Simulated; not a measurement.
# Cs4H4, a composed functional: a self-consistent calculation at fixed positions

Program: an electronic-structure code (development build), plane waves with its own PAW datasets. The cell is strained, with displaced atoms. It was generated, and needn't be a real material.

## Input

Lengths are in Å, energies in eV and positions fractional. Keys for the starting density, mixing and convergence are left out.

```yaml
crystal:
  lattice:
    - [-3.25646, 3.051438, 6.057737]
    - [3.338922, -3.424412, 6.285455]
    - [2.989289, 2.929523, -0.072628]
  atoms:
    - { symbol: Cs, position: [0.996132, 0.005958, 0.979313] }
    - { symbol: Cs, position: [0.004094, 0.497685, 0.513698] }
    - { symbol: Cs, position: [0.498016, 0.005772, 0.5047] }
    - { symbol: Cs, position: [0.501472, 0.494745, 0.996389] }
    - { symbol: H, position: [0.254337, 0.252352, 0.997902] }
    - { symbol: H, position: [0.248629, 0.752074, 0.495746] }
    - { symbol: H, position: [0.745367, 0.248768, 0.496978] }
    - { symbol: H, position: [0.75862, 0.753582, 0.010521] }
kpoints:
  mp_grid: { grid: [2, 1, 3], shift: [0, 0, 0] }
magnetization:
  spin_polarized: false
scf:
  occupations: { method: cold, width: 0.063 }
hamiltonian:
  pseudopotentials: { kind: paw }
  xc: { exchange: pbe, correlation: pbe, exx: { coeff: 0.131 } }
basis:
  ecutwfc: 420
```

## Result

The hybrid ran on the mesh above. Its free energy and density were then corrected to a 3×3×4 mesh, by adding the change that a PBE run showed between the two meshes.

- Free energy: -22756.0987 eV per cell, -2844.5123 eV per atom (its zero depends on the PAW datasets)
- Valence electrons: 40
- k-points at the start of the run: 4
- Spin: not polarised

Electrons near each atom are the smooth valence density's integral over a sphere (radii in Å: Cs 1.40, H 0.66). The spheres may overlap, only waves up to 11 Å⁻¹ are summed, and the values aren't ionic charges.

| Atom | Electrons |
|---|---|
| Cs 1 | 6.69 |
| Cs 2 | 6.69 |
| Cs 3 | 6.69 |
| Cs 4 | 6.69 |
| H 5 | 0.61 |
| H 6 | 0.60 |
| H 7 | 0.61 |
| H 8 | 0.60 |

Long-wave Fourier components of the smooth valence density, as its integral over the cell times exp(-iG·r), in electrons:

| h k l | d, Å | Re | Im |
|---|---|---|---|
| 0 1 0 | 7.578 | 0.03 | -0.87 |
| 1 0 0 | 7.214 | 0.00 | -0.03 |
| 1 1 0 | 6.163 | 0.00 | 0.47 |
| 1 -1 0 | 4.616 | 0.00 | -0.04 |
| 0 0 1 | 4.183 | -0.02 | 1.21 |
| 1 2 0 | 3.827 | 0.03 | -0.19 |
| 0 2 0 | 3.789 | 13.3 | -0.14 |
| 2 1 0 | 3.684 | -0.12 | 0.10 |
| 1 0 -1 | 3.677 | -0.04 | -0.39 |
| 0 1 -1 | 3.669 | -0.18 | -0.29 |
| 0 1 1 | 3.655 | 0.06 | 0.13 |
| 2 0 0 | 3.607 | 12.4 | 0.10 |
| 1 0 1 | 3.563 | 0.09 | 0.93 |
| 1 1 -1 | 3.518 | 11.9 | -0.17 |

This state isn't known to be the ground state.
